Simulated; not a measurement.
# Li4Bi4O8, a composed functional: a self-consistent calculation at fixed positions

Program: an electronic-structure code (development build), plane waves with its own PAW datasets. The cell is disordered. It was generated, and needn't be a real material.

## Input

Lengths are in Å, energies in eV and positions fractional. Keys for the starting density, mixing and convergence are left out.

```yaml
crystal:
  lattice:
    - [5.75367, 0.32034, -1.796735]
    - [-0.402976, 6.746657, 1.10406]
    - [-0.449478, -0.76797, 6.60135]
  atoms:
    - { symbol: Li, position: [0.247064, 0.93537, 0.04214] }
    - { symbol: Li, position: [0.380619, 0.667953, 0.455683] }
    - { symbol: Li, position: [0.370702, 0.067909, 0.693704] }
    - { symbol: Li, position: [0.992696, 0.261428, 0.807234] }
    - { symbol: Bi, position: [0.042175, 0.18879, 0.261905] }
    - { symbol: Bi, position: [0.932592, 0.608511, 0.087687] }
    - { symbol: Bi, position: [0.0294, 0.684381, 0.666006] }
    - { symbol: Bi, position: [0.682776, 0.016878, 0.453108] }
    - { symbol: O, position: [0.516211, 0.463714, 0.919211] }
    - { symbol: O, position: [0.454364, 0.328664, 0.464721] }
    - { symbol: O, position: [0.639232, 0.836298, 0.119749] }
    - { symbol: O, position: [0.216481, 0.386638, 0.596436] }
    - { symbol: O, position: [0.355783, 0.330072, 0.099498] }
    - { symbol: O, position: [0.685866, 0.490517, 0.71885] }
    - { symbol: O, position: [0.601081, 0.198944, 0.035274] }
    - { symbol: O, position: [0.395787, 0.614419, 0.096054] }
kpoints:
  mp_grid: { grid: [3, 3, 3], shift: [0.5, 0.5, 0.5] }
magnetization:
  spin_polarized: false
scf:
  occupations: { method: fermi_dirac }
  lower_state_search: "off"
hamiltonian:
  pseudopotentials: { kind: paw }
  xc: { exchange: { pbe: 0.12, b88: 0.88 }, correlation: pbesol }
basis:
  ecutwfc: 420
```

## Result

- Free energy: -55167.3822 eV per cell, -3447.9614 eV per atom (its zero depends on the PAW datasets)
- Energy extrapolated to zero smearing: -55167.2472 eV per cell
- Valence electrons: 120
- k-points at the start of the run: 14
- Spin: not polarised

Electrons near each atom are the smooth valence density's integral over a sphere (radii in Å: Li 1.40, Bi 1.40, O 0.95). The spheres may overlap, only waves up to 11 Å⁻¹ are summed, and the values aren't ionic charges.

| Atom | Electrons |
|---|---|
| Li 1 | 2.62 |
| Li 2 | 2.57 |
| Li 3 | 2.52 |
| Li 4 | 2.57 |
| Bi 5 | 12.74 |
| Bi 6 | 12.70 |
| Bi 7 | 12.76 |
| Bi 8 | 12.78 |
| O 9 | 5.25 |
| O 10 | 5.34 |
| O 11 | 5.38 |
| O 12 | 5.41 |
| O 13 | 5.31 |
| O 14 | 5.38 |
| O 15 | 5.33 |
| O 16 | 5.31 |

Long-wave Fourier components of the smooth valence density, as the integral over the cell of the density times exp(-iG·r), in electrons:

| h k l | d, Å | Re | Im |
|---|---|---|---|
| 0 1 0 | 6.835 | -14.8 | -5.84 |
| 0 0 1 | 6.197 | 3.80 | -9.90 |
| 1 0 0 | 5.615 | 0.97 | 3.44 |
| 1 0 -1 | 5.209 | -4.72 | -0.06 |
| 0 1 1 | 4.670 | -21.8 | -7.86 |
| 0 1 -1 | 4.516 | -4.06 | 18.2 |
| 1 -1 0 | 4.418 | 4.37 | 0.14 |
| 1 -1 -1 | 4.272 | -17.2 | -4.80 |
| 1 1 0 | 4.264 | -9.78 | 19.7 |
| 1 1 -1 | 4.025 | 7.75 | -14.8 |
| 1 0 1 | 3.565 | -2.50 | 1.91 |
| 0 2 0 | 3.418 | -3.25 | -12.7 |
| 1 0 -2 | 3.261 | -16.1 | 12.5 |
| 1 -1 1 | 3.166 | 19.8 | -14.8 |

This state isn't known to be the ground state.
